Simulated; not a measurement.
# Ge2Ru2Li, a composed functional: a self-consistent calculation at fixed positions

Program: an electronic-structure code (development build), plane waves with its own PAW datasets. The cell is a known structure type with other elements put in, at an estimated volume. It was generated, and needn't be a real material.

## Input

Lengths are in Å, energies in eV and positions fractional. Keys for the starting density, mixing and convergence are left out.

```yaml
crystal:
  lattice:
    - [0.0, 3.974174, 0.0]
    - [3.974174, 0.0, 0.0]
    - [1.987087, 1.987087, -4.615735]
  atoms:
    - { symbol: Ge, position: [0.375, 0.375, 0.25] }
    - { symbol: Ge, position: [0.625, 0.625, 0.75] }
    - { symbol: Ru, position: [0.75, 0.25, 0.5] }
    - { symbol: Ru, position: [0.25, 0.75, 0.5] }
    - { symbol: Li, position: [0.0, 0.0, 0.0] }
kpoints:
  mp_grid: { grid: [3, 3, 2], shift: [0, 0, 0] }
magnetization:
  spin_polarized: false
scf:
  occupations: { method: methfessel_paxton, width: 0.225 }
hamiltonian:
  pseudopotentials: { kind: paw }
  xc:
    exchange: pbe
    correlation: pbe
    exx: { coeff: 0.119, omega: 0.287 }
basis:
  ecutwfc: 420
```

## Result

The hybrid ran on the mesh above. Its free energy and density were then corrected to a 5×5×4 mesh, by adding the change that a PBE run showed between the two meshes.

- Free energy: -20554.2779 eV per cell, -4110.8556 eV per atom (its zero depends on the PAW datasets)
- Valence electrons: 63
- k-points at the start of the run: 8
- Spin: not polarised

Electrons near each atom are the smooth valence density's integral over a sphere (radii in Å: Ge 1.40, Ru 1.40, Li 1.40). The spheres may overlap, only waves up to 11 Å⁻¹ are summed, and the values aren't ionic charges.

| Atom | Electrons |
|---|---|
| Ge 1 | 14.03 |
| Ge 2 | 14.03 |
| Ru 3 | 15.68 |
| Ru 4 | 15.68 |
| Li 5 | 2.66 |

Long-wave Fourier components of the smooth valence density, as its integral over the cell times exp(-iG·r), in electrons:

| h k l | d, Å | Re | Im |
|---|---|---|---|
| 0 0 1 | 4.616 | -23.4 | 0.00 |
| 0 1 0 | 3.650 | -13.1 | 0.00 |
| 0 1 1 | 3.650 | -13.1 | 0.00 |
| 1 0 0 | 3.650 | -13.1 | 0.00 |
| 1 0 1 | 3.650 | -13.1 | 0.00 |
| 1 1 1 | 2.810 | 2.20 | 0.00 |
| 1 -1 0 | 2.810 | 2.19 | 0.00 |
| 0 1 2 | 2.433 | 13.7 | 0.00 |
| 0 1 -1 | 2.433 | 13.7 | 0.00 |
| 1 0 2 | 2.433 | 13.7 | 0.00 |
| 1 0 -1 | 2.433 | 13.7 | 0.00 |
| 1 1 0 | 2.400 | 16.8 | 0.00 |
| 1 1 2 | 2.400 | 16.8 | 0.00 |
| 1 -1 1 | 2.400 | 16.7 | 0.00 |

This state isn't known to be the ground state.
